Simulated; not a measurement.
# Mg2Si2O6, PBE: a self-consistent calculation at fixed positions

Program: an electronic-structure code (development build), plane waves with its own PAW datasets. The cell is strained, with displaced atoms. It was generated, and needn't be a real material.

## Input

Lengths are in Å, energies in eV and positions fractional. Keys for the starting density, mixing and convergence are left out.

```yaml
crystal:
  lattice:
    - [2.352247, 4.116167, -0.0228]
    - [-2.295456, 4.083379, -0.045949]
    - [-2.292262, 1.312258, 4.606882]
  atoms:
    - { symbol: Mg, position: [0.373428, 0.272344, 0.067546] }
    - { symbol: Mg, position: [0.642934, 0.721816, 0.89582] }
    - { symbol: Si, position: [0.209474, 0.668597, 0.468195] }
    - { symbol: Si, position: [0.835522, 0.345776, 0.535843] }
    - { symbol: O, position: [0.537432, 0.294254, 0.688305] }
    - { symbol: O, position: [0.208192, 0.820161, 0.718467] }
    - { symbol: O, position: [0.946054, 0.446045, 0.737527] }
    - { symbol: O, position: [0.435385, 0.759404, 0.291593] }
    - { symbol: O, position: [0.795135, 0.114803, 0.29369] }
    - { symbol: O, position: [0.01839, 0.522173, 0.269274] }
kpoints:
  mp_grid: { grid: [5, 5, 4], shift: [0.5, 0.5, 0.5] }
magnetization:
  spin_polarized: false
scf:
  occupations: { method: fermi_dirac }
  lower_state_search: "off"
hamiltonian:
  pseudopotentials: { kind: paw }
  xc: pbe
basis:
  ecutwfc: 420
```

## Result

- Free energy: -8532.4202 eV per cell, -853.2420 eV per atom (its zero depends on the PAW datasets)
- Energy extrapolated to zero smearing: -8532.4202 eV per cell
- Valence electrons: 64
- k-points at the start of the run: 50
- Spin: not polarised

Electrons near each atom are the smooth valence density's integral over a sphere (radii in Å: Mg 1.40, Si 1.40, O 0.95). The spheres may overlap, only waves up to 11 Å⁻¹ are summed, and the values aren't ionic charges.

| Atom | Electrons |
|---|---|
| Mg 1 | 9.78 |
| Mg 2 | 9.71 |
| Si 3 | 7.84 |
| Si 4 | 7.11 |
| O 5 | 6.13 |
| O 6 | 5.91 |
| O 7 | 6.04 |
| O 8 | 6.08 |
| O 9 | 5.84 |
| O 10 | 5.86 |

Long-wave Fourier components of the smooth valence density, as the integral over the cell of the density times exp(-iG·r), in electrons:

| h k l | d, Å | Re | Im |
|---|---|---|---|
| 0 0 1 | 4.629 | 2.90 | 1.53 |
| 1 1 0 | 3.949 | -3.29 | -0.49 |
| 1 0 0 | 3.904 | -6.05 | 0.64 |
| 0 1 1 | 3.843 | -3.70 | -3.93 |
| 1 0 -1 | 3.509 | -5.86 | 0.52 |
| 1 1 1 | 3.504 | -6.47 | 1.44 |
| 0 1 0 | 3.504 | -8.62 | 0.40 |
| 1 1 -1 | 2.671 | -15.0 | -0.64 |
| 1 0 1 | 2.641 | -8.72 | -1.25 |
| 0 1 2 | 2.606 | -11.4 | -2.56 |
| 2 1 0 | 2.370 | 1.85 | -3.49 |
| 1 2 1 | 2.341 | 4.73 | -2.66 |
| 1 -1 -1 | 2.324 | 2.89 | -2.70 |
| 0 0 2 | 2.315 | -13.3 | 1.37 |

This state isn't known to be the ground state.
